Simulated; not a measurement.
# As2Ti2Ca, r2SCANh: a self-consistent calculation at fixed positions

Program: an electronic-structure code (development build), plane waves with its own PAW datasets. The cell is a known structure type with other elements put in, at an estimated volume. It was generated, and needn't be a real material.

## Input

Lengths are in Å, energies in eV and positions fractional. Keys for the starting density, mixing and convergence are left out.

```yaml
crystal:
  lattice:
    - [4.093974, 0.0, 0.0]
    - [-2.046987, 3.545488, 0.0]
    - [0.0, 0.0, 6.698044]
  atoms:
    - { symbol: As, position: [0.3333, 0.6667, 0.2382] }
    - { symbol: As, position: [0.6667, 0.3333, 0.7618] }
    - { symbol: Ti, position: [0.3333, 0.6667, 0.6331], spin: 1.0 }
    - { symbol: Ti, position: [0.6667, 0.3333, 0.3669], spin: 1.0 }
    - { symbol: Ca, position: [0.0, 0.0, 0.0] }
kpoints:
  mp_grid: { grid: [5, 5, 3], shift: [0, 0, 0] }
magnetization:
  spin_polarized: true
scf:
  occupations: { method: fermi_dirac }
hamiltonian:
  pseudopotentials: { kind: paw }
  xc: r2scanh
basis:
  ecutwfc: 500
```

## Result

- Free energy: -16562.3205 eV per cell, -3312.4641 eV per atom (its zero depends on the PAW datasets)
- Energy extrapolated to zero smearing: -16562.3019 eV per cell
- Valence electrons: 64
- k-points at the start of the run: 24
- Spin: collinear
- Total spin moment of the cell: about 2.5 μB

Electrons near each atom are the smooth valence density's integral over a sphere (radii in Å: As 1.40, Ti 1.40, Ca 1.40). The spheres may overlap, only waves up to 11 Å⁻¹ are summed, and the values aren't ionic charges. The spin moments are the program's own, from other spheres that don't overlap.

| Atom | Electrons | Spin moment, μB |
|---|---|---|
| As 1 | 14.52 | -0.06 |
| As 2 | 14.52 | -0.06 |
| Ti 3 | 10.95 | 0.87 |
| Ti 4 | 10.95 | 0.87 |
| Ca 5 | 8.61 | 0.05 |

Long-wave Fourier components of the smooth valence density, as its integral over the cell times exp(-iG·r), in electrons:

| h k l | d, Å | Re | Im |
|---|---|---|---|
| 0 0 1 | 6.698 | -3.62 | 0.00 |
| 1 0 0 | 3.546 | -13.0 | 0.00 |
| 0 1 0 | 3.546 | -13.0 | 0.00 |
| 1 -1 0 | 3.546 | -13.0 | 0.00 |
| 0 0 2 | 3.349 | -16.9 | 0.00 |
| 1 0 1 | 3.134 | 1.67 | 0.00 |
| 1 0 -1 | 3.134 | 18.4 | 0.00 |
| 0 1 1 | 3.134 | 18.4 | 0.00 |
| 0 1 -1 | 3.134 | 1.67 | 0.00 |
| 1 -1 1 | 3.134 | 18.4 | 0.00 |
| 1 -1 -1 | 3.134 | 1.68 | 0.00 |
| 0 1 2 | 2.435 | 26.3 | 0.00 |
| 0 1 -2 | 2.435 | 1.22 | 0.00 |
| 1 0 2 | 2.435 | 1.22 | 0.00 |

This state isn't known to be the ground state.
